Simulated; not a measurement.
# S2O8Mn2CoPt2Cr, revPBE: a self-consistent calculation at fixed positions

Program: an electronic-structure code (development build), plane waves with its own PAW datasets. The cell is a stack of two films. It was generated, and needn't be a real material.

## Input

Lengths are in Å, energies in eV and positions fractional. Keys for the starting density, mixing and convergence are left out.

```yaml
crystal:
  lattice:
    - [4.971157, -0.007241, 0.003084]
    - [-2.231597, 4.437628, 0.003156]
    - [0.005403, 0.008902, 8.719434]
  atoms:
    - { symbol: S, position: [0.73497, 0.442318, 0.427572] }
    - { symbol: S, position: [0.040756, 0.153171, 0.068409] }
    - { symbol: O, position: [0.597409, 0.540048, 0.566285] }
    - { symbol: O, position: [0.15979, 0.05223, 0.19985] }
    - { symbol: O, position: [0.130554, 0.072751, 0.64337] }
    - { symbol: O, position: [0.66251, 0.524719, 0.283764] }
    - { symbol: Mn, position: [0.418506, 0.801286, 0.592066] }
    - { symbol: Mn, position: [0.387566, 0.785652, 0.239508] }
    - { symbol: O, position: [0.090432, 0.583573, 0.429463] }
    - { symbol: O, position: [0.692499, 0.030448, 0.061561] }
    - { symbol: O, position: [0.16196, 0.557237, 0.058396] }
    - { symbol: O, position: [0.629373, 0.101229, 0.437181] }
    - { symbol: Co, position: [0.456456, 0.770701, 0.844442] }
    - { symbol: Pt, position: [0.465328, 0.272054, 0.857447] }
    - { symbol: Pt, position: [0.955768, 0.78625, 0.854705] }
    - { symbol: Cr, position: [0.890018, 0.256927, 0.835078] }
kpoints:
  mp_grid: { grid: [4, 4, 2], shift: [0.0, 0.0, 0.5] }
magnetization:
  spin_polarized: false
scf:
  occupations: { method: fermi_dirac, width: 0.0479 }
  lower_state_search: "off"
hamiltonian:
  pseudopotentials: { kind: paw }
  xc: revpbe
basis:
  ecutwfc: 420
```

## Result

- Free energy: -47721.0487 eV per cell, -2982.5655 eV per atom (its zero depends on the PAW datasets)
- Energy extrapolated to zero smearing: -47720.9596 eV per cell
- Valence electrons: 157
- k-points at the start of the run: 16
- Spin: not polarised

Electrons near each atom are the smooth valence density's integral over a sphere (radii in Å: S 1.32, O 0.95, Mn 1.40, Co 1.39, Pt 1.40, Cr 1.40). The spheres may overlap, only waves up to 11 Å⁻¹ are summed, and the values aren't ionic charges.

| Atom | Electrons |
|---|---|
| S 1 | 9.35 |
| S 2 | 7.76 |
| O 3 | 5.84 |
| O 4 | 5.89 |
| O 5 | 5.41 |
| O 6 | 6.00 |
| Mn 7 | 14.81 |
| Mn 8 | 14.37 |
| O 9 | 5.84 |
| O 10 | 5.84 |
| O 11 | 5.62 |
| O 12 | 5.91 |
| Co 13 | 17.12 |
| Pt 14 | 17.33 |
| Pt 15 | 17.25 |
| Cr 16 | 14.01 |

Long-wave Fourier components of the smooth valence density, as its integral over the cell times exp(-iG·r), in electrons:

| h k l | d, Å | Re | Im |
|---|---|---|---|
| 0 0 1 | 8.719 | 17.7 | 27.2 |
| 1 0 0 | 4.438 | -21.3 | -6.54 |
| 0 1 0 | 4.434 | 7.29 | 20.7 |
| 0 0 2 | 4.360 | -12.1 | 28.4 |
| 1 -1 0 | 4.232 | -18.4 | 8.66 |
| 1 0 1 | 3.958 | 6.32 | -2.49 |
| 0 1 1 | 3.956 | 9.61 | -3.20 |
| 1 0 -1 | 3.952 | 15.4 | 1.18 |
| 0 1 -1 | 3.949 | 5.48 | -11.5 |
| 1 -1 -1 | 3.807 | 4.18 | -3.34 |
| 1 -1 1 | 3.807 | 7.50 | 10.2 |
| 1 0 2 | 3.113 | -11.5 | 6.80 |
| 0 1 2 | 3.112 | -0.18 | -16.8 |
| 1 0 -2 | 3.107 | 20.6 | 6.81 |

This state isn't known to be the ground state.
